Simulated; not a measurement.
# Ni3B6Yb2, PBE: a self-consistent calculation at fixed positions

Program: an electronic-structure code (development build), plane waves with its own PAW datasets. The cell is disordered. It was generated, and needn't be a real material.

## Input

Lengths are in Å, energies in eV and positions fractional. Keys for the starting density, mixing and convergence are left out.

```yaml
crystal:
  lattice:
    - [5.820659, 0.24387, 0.377945]
    - [0.242935, 4.141963, 0.346571]
    - [-0.147617, -0.134564, 5.356282]
  atoms:
    - { symbol: Ni, position: [0.699722, 0.795928, 0.631569] }
    - { symbol: Ni, position: [0.944007, 0.628002, 0.002142] }
    - { symbol: B, position: [0.759925, 0.320864, 0.240966] }
    - { symbol: B, position: [0.950207, 0.571319, 0.388372] }
    - { symbol: B, position: [0.346474, 0.019833, 0.543622] }
    - { symbol: B, position: [0.59958, 0.710335, 0.018927] }
    - { symbol: B, position: [0.966021, 0.130418, 0.012887] }
    - { symbol: B, position: [0.150722, 0.898407, 0.789221] }
    - { symbol: Yb, position: [0.370641, 0.541678, 0.379446] }
    - { symbol: Yb, position: [0.442024, 0.239655, 0.903744] }
    - { symbol: Ni, position: [0.007165, 0.045044, 0.447991] }
kpoints:
  mp_grid: { grid: [3, 4, 4], shift: [0.5, 0.5, 0.5] }
magnetization:
  spin_polarized: false
scf:
  occupations: { method: fermi_dirac }
  lower_state_search: "off"
hamiltonian:
  pseudopotentials: { kind: paw }
  xc: pbe
basis:
  ecutwfc: 420
```

## Result

- Free energy: -46039.5831 eV per cell, -4185.4166 eV per atom (its zero depends on the PAW datasets)
- Energy extrapolated to zero smearing: -46039.4628 eV per cell
- Valence electrons: 120
- k-points at the start of the run: 24
- Spin: not polarised

Electrons near each atom are the smooth valence density's integral over a sphere (radii in Å: Ni 1.38, B 1.15, Yb 1.40). The spheres may overlap, only waves up to 11 Å⁻¹ are summed, and the values aren't ionic charges.

| Atom | Electrons |
|---|---|
| Ni 1 | 17.85 |
| Ni 2 | 18.36 |
| B 3 | 2.98 |
| B 4 | 2.88 |
| B 5 | 3.10 |
| B 6 | 2.83 |
| B 7 | 2.81 |
| B 8 | 2.97 |
| Yb 9 | 22.54 |
| Yb 10 | 22.44 |
| Ni 11 | 18.22 |

Long-wave Fourier components of the smooth valence density, as its integral over the cell times exp(-iG·r), in electrons:

| h k l | d, Å | Re | Im |
|---|---|---|---|
| 1 0 0 | 5.803 | -4.74 | -1.21 |
| 0 0 1 | 5.349 | -6.95 | 2.65 |
| 0 1 0 | 4.135 | -6.96 | 7.84 |
| 1 0 1 | 3.994 | -13.7 | -7.16 |
| 1 0 -1 | 3.875 | 10.1 | 12.8 |
| 1 1 0 | 3.545 | -5.11 | 21.9 |
| 0 1 1 | 3.359 | -11.9 | 1.68 |
| 1 -1 0 | 3.214 | 31.3 | -5.11 |
| 0 1 -1 | 3.190 | -11.9 | -26.0 |
| 1 1 1 | 3.046 | -31.8 | -12.1 |
| 2 0 0 | 2.901 | 24.4 | 26.5 |
| 1 1 -1 | 2.871 | -23.9 | 41.1 |
| 1 -1 -1 | 2.785 | -37.5 | -41.8 |
| 1 -1 1 | 2.726 | -9.65 | -35.9 |

This state isn't known to be the ground state.
